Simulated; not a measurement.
# NaBa2ReO6, a composed functional: a self-consistent calculation at fixed positions

Program: an electronic-structure code (development build), plane waves with its own PAW datasets. The cell is a slab in vacuum. It was generated, and needn't be a real material.

## Input

Lengths are in Å, energies in eV and positions fractional. Keys for the starting density, mixing and convergence are left out.

```yaml
crystal:
  lattice:
    - [6.128622, 0.0, 0.0]
    - [0.173387, -5.875986, 0.0]
    - [0.0, 0.0, 19.45605402]
  atoms:
    - { symbol: Na, position: [0.067719, 0.903081, 0.55179906] }
    - { symbol: Ba, position: [0.074532, 0.375952, 0.44765393] }
    - { symbol: Ba, position: [0.618676, 0.8507, 0.4489777] }
    - { symbol: Re, position: [0.59964, 0.402505, 0.54516002] }
    - { symbol: O, position: [0.115459, 0.894994, 0.43688201] }
    - { symbol: O, position: [0.366186, 0.633228, 0.55362692] }
    - { symbol: O, position: [0.597026, 0.411218, 0.45581366] }
    - { symbol: O, position: [0.838575, 0.16444, 0.55086409] }
    - { symbol: O, position: [0.827321, 0.65605, 0.56311799] }
    - { symbol: O, position: [0.415817, 0.145249, 0.54958661] }
kpoints:
  mp_grid: { grid: [3, 3, 1], shift: [0.0, 0.5, 0.0] }
magnetization:
  spin_polarized: false
scf:
  occupations: { method: fermi_dirac }
  lower_state_search: "off"
hamiltonian:
  pseudopotentials: { kind: paw }
  xc:
    exchange: { pbe: { weight: 1.0, kappa: 0.476, mu: 0.1772 } }
    correlation: { pbe: { weight: 1.0, beta: 0.045 } }
efield:
  axis: 3
  dipole_correction: true
  amplitude: -0.254
basis:
  ecutwfc: 420
```

## Result

- Free energy: -27496.9388 eV per cell, -2749.6939 eV per atom (its zero depends on the PAW datasets)
- Energy extrapolated to zero smearing: -27496.9330 eV per cell
- Valence electrons: 80
- k-points at the start of the run: 5
- Spin: not polarised

Electrons near each atom are the smooth valence density's integral over a sphere (radii in Å: Na 1.40, Ba 1.40, Re 1.40, O 0.95). The spheres may overlap, only waves up to 11 Å⁻¹ are summed, and the values aren't ionic charges.

| Atom | Electrons |
|---|---|
| Na 1 | 8.68 |
| Ba 2 | 7.31 |
| Ba 3 | 7.34 |
| Re 4 | 14.38 |
| O 5 | 5.44 |
| O 6 | 5.54 |
| O 7 | 5.79 |
| O 8 | 5.58 |
| O 9 | 5.50 |
| O 10 | 5.56 |

Long-wave Fourier components of the smooth valence density, as its integral over the cell times exp(-iG·r), in electrons:

| h k l | d, Å | Re | Im |
|---|---|---|---|
| 0 0 1 | 19.456 | -74.7 | 5.05 |
| 0 0 2 | 9.728 | 60.2 | -9.77 |
| 0 0 3 | 6.485 | -39.5 | 13.7 |
| 1 0 0 | 6.126 | -4.60 | 7.59 |
| 0 1 0 | 5.876 | -4.78 | -1.29 |
| 1 0 1 | 5.843 | 2.35 | -9.28 |
| 1 0 -1 | 5.843 | 7.04 | -5.17 |
| 0 1 1 | 5.625 | 5.59 | 0.18 |
| 0 1 -1 | 5.625 | 3.68 | 2.98 |
| 1 0 2 | 5.184 | -0.79 | 9.80 |
| 1 0 -2 | 5.184 | -8.99 | 2.59 |
| 0 1 2 | 5.030 | -5.94 | -0.03 |
| 0 1 -2 | 5.030 | -2.49 | -4.66 |
| 0 0 4 | 4.864 | 17.1 | -16.3 |

This state isn't known to be the ground state.
